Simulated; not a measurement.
# Mn12Dy, a composed functional: a self-consistent calculation at fixed positions

Program: an electronic-structure code (development build), plane waves with its own PAW datasets. The cell is a known structure type with other elements put in, then strained and with its atoms displaced. It was generated, and needn't be a real material.

## Input

Lengths are in Å, energies in eV and positions fractional. Keys for the starting density, mixing and convergence are left out.

```yaml
crystal:
  lattice:
    - [-0.018877, 0.115253, 4.664258]
    - [4.363872, -4.359625, 2.211384]
    - [4.164577, 4.141453, -2.24537]
  atoms:
    - { symbol: Mn, position: [0.009406, 0.364766, 0.358212] }
    - { symbol: Mn, position: [0.354, 0.644252, 0.353538] }
    - { symbol: Mn, position: [0.994413, 0.633283, 0.634407] }
    - { symbol: Mn, position: [0.647604, 0.355497, 0.643402] }
    - { symbol: Mn, position: [0.49211, 0.999893, 0.495731] }
    - { symbol: Mn, position: [0.483639, 0.503661, 0.002891] }
    - { symbol: Mn, position: [0.00342, 0.995928, 0.506054] }
    - { symbol: Mn, position: [0.000893, 0.492868, 0.998641] }
    - { symbol: Mn, position: [0.493719, 0.773866, 0.774243] }
    - { symbol: Mn, position: [0.282542, 0.216082, 0.772451] }
    - { symbol: Mn, position: [0.505236, 0.21504, 0.222831] }
    - { symbol: Mn, position: [0.722735, 0.785274, 0.225977] }
    - { symbol: Dy, position: [0.004548, 0.99244, 0.999032] }
kpoints:
  mp_grid: { grid: [4, 3, 3], shift: [0.0, 0.5, 0.0] }
magnetization:
  spin_polarized: false
scf:
  occupations: { method: fermi_dirac }
  lower_state_search: "off"
hamiltonian:
  pseudopotentials: { kind: paw }
  xc: { exchange: rpbe, correlation: pbe }
basis:
  ecutwfc: 420
```

## Result

- Free energy: -57453.1016 eV per cell, -4419.4694 eV per atom (its zero depends on the PAW datasets)
- Energy extrapolated to zero smearing: -57452.4205 eV per cell
- Valence electrons: 200
- k-points at the start of the run: 19
- Spin: not polarised

Electrons near each atom are the smooth valence density's integral over a sphere (radii in Å: Mn 1.40, Dy 1.40). The spheres may overlap, only waves up to 11 Å⁻¹ are summed, and the values aren't ionic charges.

| Atom | Electrons |
|---|---|
| Mn 1 | 14.71 |
| Mn 2 | 14.72 |
| Mn 3 | 14.73 |
| Mn 4 | 14.67 |
| Mn 5 | 15.15 |
| Mn 6 | 15.10 |
| Mn 7 | 15.10 |
| Mn 8 | 15.06 |
| Mn 9 | 14.83 |
| Mn 10 | 14.88 |
| Mn 11 | 14.83 |
| Mn 12 | 14.87 |
| Dy 13 | 17.99 |

Long-wave Fourier components of the smooth valence density, as its integral over the cell times exp(-iG·r), in electrons:

| h k l | d, Å | Re | Im |
|---|---|---|---|
| 0 1 0 | 6.212 | -6.42 | 0.93 |
| 0 0 1 | 5.905 | -8.33 | -0.38 |
| 0 1 -1 | 4.300 | -13.7 | 0.27 |
| 0 1 1 | 4.260 | -11.2 | -0.36 |
| 1 0 0 | 4.183 | -3.95 | -2.87 |
| 1 0 -1 | 4.099 | -4.27 | -1.39 |
| 1 1 0 | 4.078 | -5.38 | 0.59 |
| 1 1 -1 | 4.016 | -4.34 | -0.31 |
| 0 2 0 | 3.106 | 8.73 | 1.00 |
| 1 -1 0 | 3.072 | 8.87 | 0.05 |
| 1 -1 -1 | 3.031 | 10.1 | 1.07 |
| 1 0 1 | 2.986 | 10.1 | -0.17 |
| 0 0 2 | 2.953 | 5.91 | -1.09 |
| 1 2 0 | 2.950 | 12.5 | 2.49 |

This state isn't known to be the ground state.
